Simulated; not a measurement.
# Rh4Ti4As4, LDA: a self-consistent calculation at fixed positions

Program: an electronic-structure code (development build), plane waves with its own PAW datasets. The cell is disordered. It was generated, and needn't be a real material.

## Input

Lengths are in Å, energies in eV and positions fractional. Keys for the starting density, mixing and convergence are left out.

```yaml
crystal:
  lattice:
    - [5.928148, 0.283878, -0.7475]
    - [0.246055, 7.615309, 0.862956]
    - [0.00041, 0.831201, 4.559981]
  atoms:
    - { symbol: Rh, position: [0.228696, 0.090232, 0.209962] }
    - { symbol: Rh, position: [0.475527, 0.647108, 0.7127] }
    - { symbol: Rh, position: [0.63983, 0.284018, 0.915525] }
    - { symbol: Rh, position: [0.894058, 0.585398, 0.662105] }
    - { symbol: Ti, position: [0.66975, 0.977493, 0.428346] }
    - { symbol: Ti, position: [0.779936, 0.759431, 0.066585] }
    - { symbol: Ti, position: [0.553034, 0.458146, 0.319679] }
    - { symbol: Ti, position: [0.115841, 0.872614, 0.717611] }
    - { symbol: As, position: [0.947155, 0.313887, 0.289649] }
    - { symbol: As, position: [0.244, 0.407609, 0.932768] }
    - { symbol: As, position: [0.19696, 0.673037, 0.273165] }
    - { symbol: As, position: [0.463493, 0.018192, 0.857882] }
kpoints:
  mp_grid: { grid: [3, 3, 4], shift: [0.0, 0.0, 0.0] }
magnetization:
  spin_polarized: false
scf:
  occupations: { method: cold, width: 0.1559 }
  lower_state_search: "off"
hamiltonian:
  pseudopotentials: { kind: paw }
  xc: lda
basis:
  ecutwfc: 420
```

## Result

- Free energy: -54013.2299 eV per cell, -4501.1025 eV per atom (its zero depends on the PAW datasets)
- Energy extrapolated to zero smearing: -54013.2353 eV per cell
- Valence electrons: 176
- k-points at the start of the run: 19
- Spin: not polarised

Electrons near each atom are the smooth valence density's integral over a sphere (radii in Å: Rh 1.40, Ti 1.40, As 1.40). The spheres may overlap, only waves up to 11 Å⁻¹ are summed, and the values aren't ionic charges.

| Atom | Electrons |
|---|---|
| Rh 1 | 16.39 |
| Rh 2 | 16.58 |
| Rh 3 | 16.47 |
| Rh 4 | 16.41 |
| Ti 5 | 10.92 |
| Ti 6 | 11.13 |
| Ti 7 | 11.12 |
| Ti 8 | 11.03 |
| As 9 | 14.20 |
| As 10 | 14.53 |
| As 11 | 14.32 |
| As 12 | 14.49 |

Long-wave Fourier components of the smooth valence density, as the integral over the cell of the density times exp(-iG·r), in electrons:

| h k l | d, Å | Re | Im |
|---|---|---|---|
| 0 1 0 | 7.302 | -14.1 | 4.51 |
| 1 0 0 | 5.911 | -11.2 | -5.16 |
| 1 1 0 | 4.845 | -5.29 | -2.42 |
| 0 0 1 | 4.394 | 13.2 | 2.03 |
| 0 1 1 | 4.389 | -14.0 | -22.8 |
| 1 -1 0 | 4.379 | -9.48 | -11.5 |
| 1 0 -1 | 3.788 | -3.92 | 8.45 |
| 1 -1 -1 | 3.662 | -4.87 | -2.23 |
| 0 2 0 | 3.651 | 4.37 | -6.30 |
| 1 1 1 | 3.400 | -15.7 | 6.34 |
| 0 1 -1 | 3.349 | 18.0 | -12.1 |
| 0 2 1 | 3.342 | -13.0 | 20.0 |
| 1 0 1 | 3.313 | -17.3 | -24.5 |
| 1 2 0 | 3.260 | -25.8 | -4.18 |

This state isn't known to be the ground state.
